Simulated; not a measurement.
# HoCr, r2SCAN: a self-consistent calculation at fixed positions

Program: an electronic-structure code (development build), plane waves with its own PAW datasets. The cell is a known structure type with other elements put in, at an estimated volume. It was generated, and needn't be a real material.

## Input

Lengths are in Å, energies in eV and positions fractional. Keys for the starting density, mixing and convergence are left out.

```yaml
crystal:
  lattice:
    - [3.400262, 0.0, 0.0]
    - [0.0, 3.400262, 0.0]
    - [0.0, 0.0, 3.400262]
  atoms:
    - { symbol: Ho, position: [0.0, 0.0, 0.0] }
    - { symbol: Cr, position: [0.5, 0.5, 0.5] }
kpoints:
  mp_grid: { grid: [5, 5, 5], shift: [0.5, 0.5, 0.5] }
magnetization:
  spin_polarized: false
scf:
  occupations: { method: fermi_dirac }
  lower_state_search: standard
hamiltonian:
  pseudopotentials: { kind: paw }
  xc: r2scan
basis:
  ecutwfc: 500
```

## Result

- Free energy: -14708.5473 eV per cell, -7354.2736 eV per atom (its zero depends on the PAW datasets)
- Energy extrapolated to zero smearing: -14708.3676 eV per cell
- Valence electrons: 35
- k-points at the start of the run: 63 (the crystal's symmetry wasn't imposed)
- Spin: not polarised

Electrons near each atom are the smooth valence density's integral over a sphere (radii in Å: Ho 1.40, Cr 1.40). The spheres may overlap, only waves up to 11 Å⁻¹ are summed, and the values aren't ionic charges.

| Atom | Electrons |
|---|---|
| Ho 1 | 19.11 |
| Cr 2 | 13.17 |

Long-wave Fourier components of the smooth valence density, as its integral over the cell times exp(-iG·r), in electrons:

| h k l | d, Å | Re | Im |
|---|---|---|---|
| 0 0 1 | 3.400 | 4.53 | 0.00 |
| 0 1 0 | 3.400 | 4.53 | 0.00 |
| 1 0 0 | 3.400 | 4.53 | 0.00 |
| 0 1 1 | 2.404 | 19.2 | 0.00 |
| 0 1 -1 | 2.404 | 19.2 | 0.00 |
| 1 0 1 | 2.404 | 19.2 | 0.00 |
| 1 0 -1 | 2.404 | 19.2 | 0.00 |
| 1 1 0 | 2.404 | 19.2 | 0.00 |
| 1 -1 0 | 2.404 | 19.2 | 0.00 |
| 1 1 1 | 1.963 | 2.73 | 0.00 |
| 1 1 -1 | 1.963 | 2.73 | 0.00 |
| 1 -1 1 | 1.963 | 2.73 | 0.00 |
| 1 -1 -1 | 1.963 | 2.73 | 0.00 |
| 0 0 2 | 1.700 | 12.9 | 0.00 |

This state isn't known to be the ground state.
